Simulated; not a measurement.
# PbDyAuY3Sb3Ni3, PBE: a self-consistent calculation at fixed positions

Program: an electronic-structure code (development build), plane waves with its own PAW datasets. The cell is a stack of two films. It was generated, and needn't be a real material.

## Input

Lengths are in Å, energies in eV and positions fractional. Keys for the starting density, mixing and convergence are left out.

```yaml
crystal:
  lattice:
    - [4.643406, 0.035047, -0.127769]
    - [2.291352, -3.989467, -0.030248]
    - [-0.41782, -0.12701, 15.402608]
  atoms:
    - { symbol: Pb, position: [0.534602, 0.758432, 0.065553] }
    - { symbol: Dy, position: [0.224999, 0.419912, 0.199559] }
    - { symbol: Au, position: [0.854295, 0.10192, 0.12783] }
    - { symbol: "Y", position: [0.114615, 0.605592, 0.461705] }
    - { symbol: "Y", position: [0.44259, 0.893406, 0.679857] }
    - { symbol: "Y", position: [0.781, 0.222558, 0.910853] }
    - { symbol: Sb, position: [0.445967, 0.927138, 0.348469] }
    - { symbol: Sb, position: [0.789189, 0.259899, 0.580718] }
    - { symbol: Sb, position: [0.142106, 0.577403, 0.796762] }
    - { symbol: Ni, position: [0.820648, 0.24715, 0.404392] }
    - { symbol: Ni, position: [0.127168, 0.575883, 0.62619] }
    - { symbol: Ni, position: [0.46641, 0.901331, 0.863042] }
kpoints:
  mp_grid: { grid: [5, 5, 2], shift: [0.5, 0.0, 0.5] }
magnetization:
  spin_polarized: false
scf:
  occupations: { method: fermi_dirac }
  lower_state_search: "off"
hamiltonian:
  pseudopotentials: { kind: paw }
  xc: pbe
basis:
  ecutwfc: 420
```

## Result

- Free energy: -84183.8016 eV per cell, -7015.3168 eV per atom (its zero depends on the PAW datasets)
- Energy extrapolated to zero smearing: -84183.3697 eV per cell
- Valence electrons: 185
- k-points at the start of the run: 25
- Spin: not polarised

Electrons near each atom are the smooth valence density's integral over a sphere (radii in Å: Pb 1.40, Dy 1.40, Au 1.40, Y 1.40, Sb 1.40, Ni 1.38). The spheres may overlap, only waves up to 11 Å⁻¹ are summed, and the values aren't ionic charges.

| Atom | Electrons |
|---|---|
| Pb 1 | 12.14 |
| Dy 2 | 17.91 |
| Au 3 | 17.98 |
| Y 4 | 9.03 |
| Y 5 | 9.01 |
| Y 6 | 8.89 |
| Sb 7 | 13.17 |
| Sb 8 | 13.27 |
| Sb 9 | 13.23 |
| Ni 10 | 17.54 |
| Ni 11 | 17.83 |
| Ni 12 | 17.58 |

Long-wave Fourier components of the smooth valence density, as its integral over the cell times exp(-iG·r), in electrons:

| h k l | d, Å | Re | Im |
|---|---|---|---|
| 0 0 1 | 15.384 | -6.96 | 0.56 |
| 0 0 2 | 7.692 | -5.53 | -7.19 |
| 0 0 3 | 5.128 | -17.5 | -5.74 |
| 1 0 0 | 4.039 | 3.19 | -3.62 |
| 0 1 0 | 4.006 | -1.28 | -4.73 |
| 1 1 0 | 3.989 | 3.84 | 3.78 |
| 1 0 -1 | 3.961 | -30.5 | 3.38 |
| 1 1 -1 | 3.898 | -4.45 | 0.89 |
| 0 1 1 | 3.892 | -6.66 | 3.43 |
| 0 1 -1 | 3.862 | 41.9 | 17.5 |
| 1 0 1 | 3.855 | -9.32 | -1.59 |
| 0 0 4 | 3.846 | -61.6 | 3.41 |
| 1 1 1 | 3.825 | -10.5 | -17.0 |
| 1 0 -2 | 3.661 | 9.62 | 53.0 |

This state isn't known to be the ground state.
